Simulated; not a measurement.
# Mn2Sb2Se4Br2, r2SCAN +U: a self-consistent calculation at fixed positions

Program: an electronic-structure code (development build), plane waves with its own PAW datasets. The cell is a known structure type with other elements put in, then strained and with its atoms displaced. It was generated, and needn't be a real material.

## Input

Lengths are in Å, energies in eV and positions fractional. Keys for the starting density, mixing and convergence are left out.

```yaml
crystal:
  lattice:
    - [0.006808, 3.941854, -0.021105]
    - [6.491377, -1.959728, -0.07072]
    - [0.294471, 0.05282, -9.906799]
  symmetry: { detect: false, time_reversal: true }
  atoms:
    - { symbol: Mn, position: [0.983302, 0.962727, 0.494215], spin: 4.5 }
    - { symbol: Sb, position: [0.268415, 0.593144, 0.806108] }
    - { symbol: Sb, position: [0.624515, 0.397146, 0.206814] }
    - { symbol: Se, position: [0.945549, 0.862541, 0.739008] }
    - { symbol: Se, position: [0.085415, 0.172669, 0.252817] }
    - { symbol: Br, position: [0.449156, 0.753574, 0.412699] }
    - { symbol: Br, position: [0.655041, 0.295623, 0.558338] }
    - { symbol: Se, position: [0.33879, 0.702566, 0.040901] }
    - { symbol: Se, position: [0.685602, 0.305554, 0.949999] }
    - { symbol: Mn, position: [0.004613, 0.015626, 0.008761], spin: 4.5 }
kpoints:
  mp_grid: { grid: [5, 3, 2], shift: [0.5, 0.5, 0.5] }
magnetization:
  spin_polarized: true
scf:
  occupations: { method: gaussian, width: 0.0766 }
  lower_state_search: standard
hamiltonian:
  pseudopotentials: { kind: paw }
  xc: r2scan
  hubbard:
    projectors: all-electron-ortho-atomic
    sites: [{ species: Mn, l: d, u_eff: 3.22 }]
    double_counting: amf
basis:
  ecutwfc: 500
```

## Result

- Free energy: -48311.5881 eV per cell, -4831.1588 eV per atom (its zero depends on the PAW datasets)
- Energy extrapolated to zero smearing: -48311.5881 eV per cell
- Valence electrons: 138
- k-points at the start of the run: 15
- Spin: collinear
- Total spin moment of the cell: about 0.0 μB

Electrons near each atom are the smooth valence density's integral over a sphere (radii in Å: Mn 1.40, Sb 1.40, Se 1.40, Br 1.40). The spheres may overlap, only waves up to 11 Å⁻¹ are summed, and the values aren't ionic charges. The spin moments are the program's own, from other spheres that don't overlap.

| Atom | Electrons | Spin moment, μB |
|---|---|---|
| Mn 1 | 13.98 | -0.84 |
| Sb 2 | 13.01 | 0.00 |
| Sb 3 | 13.15 | 0.00 |
| Se 4 | 15.12 | 0.01 |
| Se 5 | 15.37 | 0.00 |
| Br 6 | 6.19 | -0.02 |
| Br 7 | 6.07 | 0.00 |
| Se 8 | 15.13 | 0.01 |
| Se 9 | 15.08 | 0.01 |
| Mn 10 | 13.76 | 0.88 |

Long-wave Fourier components of the smooth valence density, as its integral over the cell times exp(-iG·r), in electrons:

| h k l | d, Å | Re | Im |
|---|---|---|---|
| 0 0 1 | 9.902 | 25.1 | -1.84 |
| 0 1 0 | 6.489 | 10.9 | -0.21 |
| 0 1 1 | 5.536 | -38.2 | -3.55 |
| 0 1 -1 | 5.326 | 10.4 | -3.89 |
| 0 0 2 | 4.951 | 8.15 | 2.03 |
| 0 1 2 | 4.019 | 16.2 | 1.50 |
| 0 1 -2 | 3.858 | 14.4 | 6.48 |
| 1 0 0 | 3.775 | 19.2 | -1.27 |
| 1 -1 0 | 3.768 | 20.0 | 0.12 |
| 1 0 1 | 3.554 | -10.6 | 2.37 |
| 1 -1 -1 | 3.524 | -16.7 | 10.9 |
| 1 -1 1 | 3.519 | -12.5 | -3.70 |
| 1 0 -1 | 3.501 | -7.02 | -11.2 |
| 0 0 3 | 3.301 | 1.66 | 0.03 |

This state isn't known to be the ground state.
